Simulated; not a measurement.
# Co4As8, r2SCAN: a self-consistent calculation at fixed positions

Program: an electronic-structure code (development build), plane waves with its own PAW datasets. The cell matches entry 9012077 of the Crystallography Open Database, at 1.000 times its volume per atom.

## Input

Lengths are in Å, energies in eV and positions fractional. Keys for the starting density, mixing and convergence are left out.

```yaml
crystal:
  lattice:
    - [5.97134552, 0.0, 0.0]
    - [0.0, 5.8593578, 0.0]
    - [-2.65694879, 0.0, 5.28619062]
  atoms:
    - { symbol: Co, position: [0.273, 0.011, 0.283], spin: 3.0 }
    - { symbol: Co, position: [0.727, 0.511, 0.217], spin: 3.0 }
    - { symbol: Co, position: [0.727, 0.989, 0.717], spin: 3.0 }
    - { symbol: Co, position: [0.273, 0.489, 0.783], spin: 3.0 }
    - { symbol: As, position: [0.344, 0.369, 0.176] }
    - { symbol: As, position: [0.656, 0.869, 0.324] }
    - { symbol: As, position: [0.656, 0.631, 0.824] }
    - { symbol: As, position: [0.344, 0.131, 0.676] }
    - { symbol: As, position: [0.155, 0.635, 0.363] }
    - { symbol: As, position: [0.845, 0.135, 0.137] }
    - { symbol: As, position: [0.845, 0.365, 0.637] }
    - { symbol: As, position: [0.155, 0.865, 0.863] }
kpoints:
  mp_grid: { grid: [4, 3, 4], shift: [0.5, 0.5, 0.0] }
magnetization:
  spin_polarized: true
scf:
  occupations: { method: fermi_dirac }
hamiltonian:
  pseudopotentials: { kind: paw }
  xc: r2scan
basis:
  ecutwfc: 500
```

## Result

- Free energy: -59446.0886 eV per cell, -4953.8407 eV per atom (its zero depends on the PAW datasets)
- Energy extrapolated to zero smearing: -59446.0744 eV per cell
- Valence electrons: 188
- k-points at the start of the run: 16
- Spin: collinear, with every site's spin moment under 0.01 μB

Electrons near each atom are the smooth valence density's integral over a sphere (radii in Å: Co 1.39, As 1.40). The spheres may overlap, only waves up to 11 Å⁻¹ are summed, and the values aren't ionic charges.

| Atom | Electrons |
|---|---|
| Co 1 | 17.27 |
| Co 2 | 17.27 |
| Co 3 | 17.27 |
| Co 4 | 17.27 |
| As 5 | 14.33 |
| As 6 | 14.33 |
| As 7 | 14.33 |
| As 8 | 14.33 |
| As 9 | 14.19 |
| As 10 | 14.19 |
| As 11 | 14.19 |
| As 12 | 14.19 |

Long-wave Fourier components of the smooth valence density, as its integral over the cell times exp(-iG·r), in electrons:

| h k l | d, Å | Re | Im |
|---|---|---|---|
| 1 0 0 | 5.335 | -8.55 | 0.00 |
| 1 1 0 | 3.945 | -3.35 | 0.00 |
| 1 -1 0 | 3.945 | 3.35 | 0.00 |
| 0 1 1 | 3.925 | -5.76 | 0.00 |
| 0 1 -1 | 3.925 | -5.76 | 0.00 |
| 1 1 -1 | 3.829 | 32.7 | 0.00 |
| 1 -1 -1 | 3.829 | 32.7 | 0.00 |
| 1 0 -2 | 2.954 | -9.59 | 0.00 |
| 0 2 0 | 2.930 | 41.6 | 0.00 |
| 1 1 1 | 2.754 | 5.21 | 0.00 |
| 1 -1 1 | 2.754 | 5.21 | 0.00 |
| 2 0 0 | 2.668 | -73.3 | 0.00 |
| 2 1 -1 | 2.656 | -1.86 | 0.00 |
| 2 -1 -1 | 2.656 | -1.86 | 0.00 |

This state isn't known to be the ground state.
